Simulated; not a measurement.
# Al2O6Re6, a composed functional: a self-consistent calculation at fixed positions

Program: an electronic-structure code (development build), plane waves with its own PAW datasets. The system is an isolated atom, molecule or cluster in a periodic box.

## Input

Lengths are in Å, energies in eV and positions fractional. Keys for the starting density, mixing and convergence are left out.

```yaml
crystal:
  lattice:
    - [12.588152, 0.0, 0.0]
    - [0.0, 13.8751, 0.0]
    - [0.0, 0.0, 11.534468]
  atoms:
    - { symbol: Al, position: [0.547090312, 0.454266986, 0.385755425] }
    - { symbol: O, position: [0.558661887, 0.485807091, 0.529449112] }
    - { symbol: O, position: [0.589601506, 0.340372, 0.443112495] }
    - { symbol: O, position: [0.417216458, 0.400120112, 0.398767217] }
    - { symbol: Al, position: [0.680035038, 0.543387645, 0.516177423] }
    - { symbol: O, position: [0.502613573, 0.566658879, 0.328126865] }
    - { symbol: O, position: [0.670016793, 0.511072303, 0.372441833] }
    - { symbol: Re, position: [0.383675676, 0.637155475, 0.409637439], spin: 2 }
    - { symbol: Re, position: [0.300661193, 0.465734693, 0.474347722], spin: 2 }
    - { symbol: Re, position: [0.354862315, 0.388669128, 0.671873135], spin: 2 }
    - { symbol: Re, position: [0.52748639, 0.727225834, 0.547484436], spin: 2 }
    - { symbol: Re, position: [0.445567327, 0.559393654, 0.610884118], spin: 2 }
    - { symbol: O, position: [0.641470552, 0.659080388, 0.464576978] }
    - { symbol: Re, position: [0.699338807, 0.272774166, 0.357515705], spin: 2 }
kpoints:
  mp_grid: { grid: [1, 1, 1], shift: [0.0, 0.0, 0.0] }
magnetization:
  spin_polarized: true
scf:
  occupations: { method: fermi_dirac }
hamiltonian:
  pseudopotentials: { kind: paw }
  xc: { exchange: { pbe: 0.33, b88: 0.67 }, correlation: pbesol }
total_charge: 1
basis:
  ecutwfc: 420
```

## Result

- Free energy: -69918.2467 eV per cell, -4994.1605 eV per atom (its zero depends on the PAW datasets)
- Energy extrapolated to zero smearing: -69918.0824 eV per cell
- Valence electrons: 131
- k-points at the start of the run: 1
- Spin: collinear
- Total spin moment of the cell: about -1.3 μB

Electrons near each atom are the smooth valence density's integral over a sphere (radii in Å: Al 1.40, O 0.95, Re 1.40). The spheres may overlap, only waves up to 11 Å⁻¹ are summed, and the values aren't ionic charges. The spin moments are the program's own, from other spheres that don't overlap.

| Atom | Electrons | Spin moment, μB |
|---|---|---|
| Al 1 | 5.03 | 0.00 |
| O 2 | 5.89 | -0.03 |
| O 3 | 5.67 | -0.14 |
| O 4 | 5.66 | 0.01 |
| Al 5 | 3.82 | 0.03 |
| O 6 | 5.61 | 0.02 |
| O 7 | 5.77 | -0.06 |
| Re 8 | 13.38 | 0.04 |
| Re 9 | 13.51 | -0.15 |
| Re 10 | 13.21 | 2.22 |
| Re 11 | 13.41 | 0.67 |
| Re 12 | 13.49 | -0.61 |
| O 13 | 5.63 | 0.03 |
| Re 14 | 13.16 | -1.87 |

Long-wave Fourier components of the smooth valence density, as its integral over the cell times exp(-iG·r), in electrons:

| h k l | d, Å | Re | Im |
|---|---|---|---|
| 0 1 0 | 13.875 | -85.9 | 2.86 |
| 1 0 0 | 12.588 | -87.9 | -7.85 |
| 0 0 1 | 11.534 | -99.3 | -12.0 |
| 1 1 0 | 9.323 | 63.8 | 4.31 |
| 1 -1 0 | 9.323 | 52.3 | 30.5 |
| 0 1 1 | 8.870 | 59.6 | -4.20 |
| 0 1 -1 | 8.870 | 70.4 | -12.7 |
| 1 0 1 | 8.504 | 86.3 | 8.71 |
| 1 0 -1 | 8.504 | 48.4 | 2.55 |
| 1 1 1 | 7.251 | -54.3 | -17.7 |
| 1 1 -1 | 7.251 | -39.4 | 19.4 |
| 1 -1 1 | 7.251 | -51.3 | -10.8 |
| 1 -1 -1 | 7.251 | -28.1 | -41.4 |
| 0 2 0 | 6.938 | 12.8 | -2.29 |

This state isn't known to be the ground state.
